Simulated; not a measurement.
# S2Cl8Sm4, r2SCAN: a self-consistent calculation at fixed positions

Program: an electronic-structure code (development build), plane waves with its own PAW datasets. The cell matches entry 1521524 of the Crystallography Open Database, at 0.974 times its volume per atom.

## Input

Lengths are in Å, energies in eV and positions fractional. Keys for the starting density, mixing and convergence are left out.

```yaml
crystal:
  lattice:
    - [0.0, 6.337529, 0.0]
    - [7.531534, -3.168765, 0.0]
    - [0.975422, 0.0, -6.890764]
  atoms:
    - { symbol: S, position: [0.9336, 0.0, 0.75] }
    - { symbol: S, position: [0.0664, 0.0, 0.25] }
    - { symbol: Cl, position: [0.30485, 0.8225, 0.9248] }
    - { symbol: Cl, position: [0.48235, 0.1775, 0.5752] }
    - { symbol: Cl, position: [0.69515, 0.1775, 0.0752] }
    - { symbol: Cl, position: [0.51765, 0.8225, 0.4248] }
    - { symbol: Cl, position: [0.13941, 0.44102, 0.6807] }
    - { symbol: Cl, position: [0.69839, 0.55898, 0.8193] }
    - { symbol: Cl, position: [0.86059, 0.55898, 0.3193] }
    - { symbol: Cl, position: [0.30161, 0.44102, 0.1807] }
    - { symbol: Sm, position: [0.31489, 0.21498, 0.92196] }
    - { symbol: Sm, position: [0.09991, 0.78502, 0.57804] }
    - { symbol: Sm, position: [0.68511, 0.78502, 0.07804] }
    - { symbol: Sm, position: [0.90009, 0.21498, 0.42196] }
kpoints:
  mp_grid: { grid: [3, 3, 3], shift: [0.0, 0.5, 0.5] }
magnetization:
  spin_polarized: false
scf:
  occupations: { method: gaussian, width: 0.0923 }
  lower_state_search: standard
hamiltonian:
  pseudopotentials: { kind: paw }
  xc: r2scan
basis:
  ecutwfc: 500
```

## Result

- Free energy: -43525.8637 eV per cell, -3108.9903 eV per atom (its zero depends on the PAW datasets)
- Energy extrapolated to zero smearing: -43525.7651 eV per cell
- Valence electrons: 132
- k-points at the start of the run: 14 (the crystal's symmetry wasn't imposed)
- Spin: not polarised

Electrons near each atom are the smooth valence density's integral over a sphere (radii in Å: S 1.32, Cl 1.28, Sm 1.40). The spheres may overlap, only waves up to 11 Å⁻¹ are summed, and the values aren't ionic charges.

| Atom | Electrons |
|---|---|
| S 1 | 5.44 |
| S 2 | 5.43 |
| Cl 3 | 6.28 |
| Cl 4 | 6.28 |
| Cl 5 | 6.28 |
| Cl 6 | 6.28 |
| Cl 7 | 6.28 |
| Cl 8 | 6.28 |
| Cl 9 | 6.27 |
| Cl 10 | 6.27 |
| Sm 11 | 13.57 |
| Sm 12 | 13.57 |
| Sm 13 | 13.57 |
| Sm 14 | 13.57 |

Long-wave Fourier components of the smooth valence density, as its integral over the cell times exp(-iG·r), in electrons:

| h k l | d, Å | Re | Im |
|---|---|---|---|
| 0 1 0 | 7.457 | 10.4 | 0.00 |
| 1 -1 0 | 5.833 | 7.81 | 0.01 |
| 1 0 0 | 5.833 | 7.81 | 0.01 |
| 1 -1 -1 | 4.577 | 6.50 | -0.02 |
| 1 0 1 | 4.577 | -6.50 | 0.02 |
| 1 -1 1 | 4.336 | 37.9 | 0.01 |
| 1 0 -1 | 4.336 | -37.9 | -0.01 |
| 1 -2 0 | 3.912 | -5.10 | 0.00 |
| 1 1 0 | 3.912 | -5.10 | 0.00 |
| 0 2 0 | 3.729 | -27.5 | 0.00 |
| 1 -2 -1 | 3.575 | 25.0 | 0.01 |
| 1 1 1 | 3.575 | -25.0 | -0.01 |
| 0 2 1 | 3.490 | 0.00 | -0.02 |
| 0 0 2 | 3.445 | 13.9 | 0.00 |

This state isn't known to be the ground state.
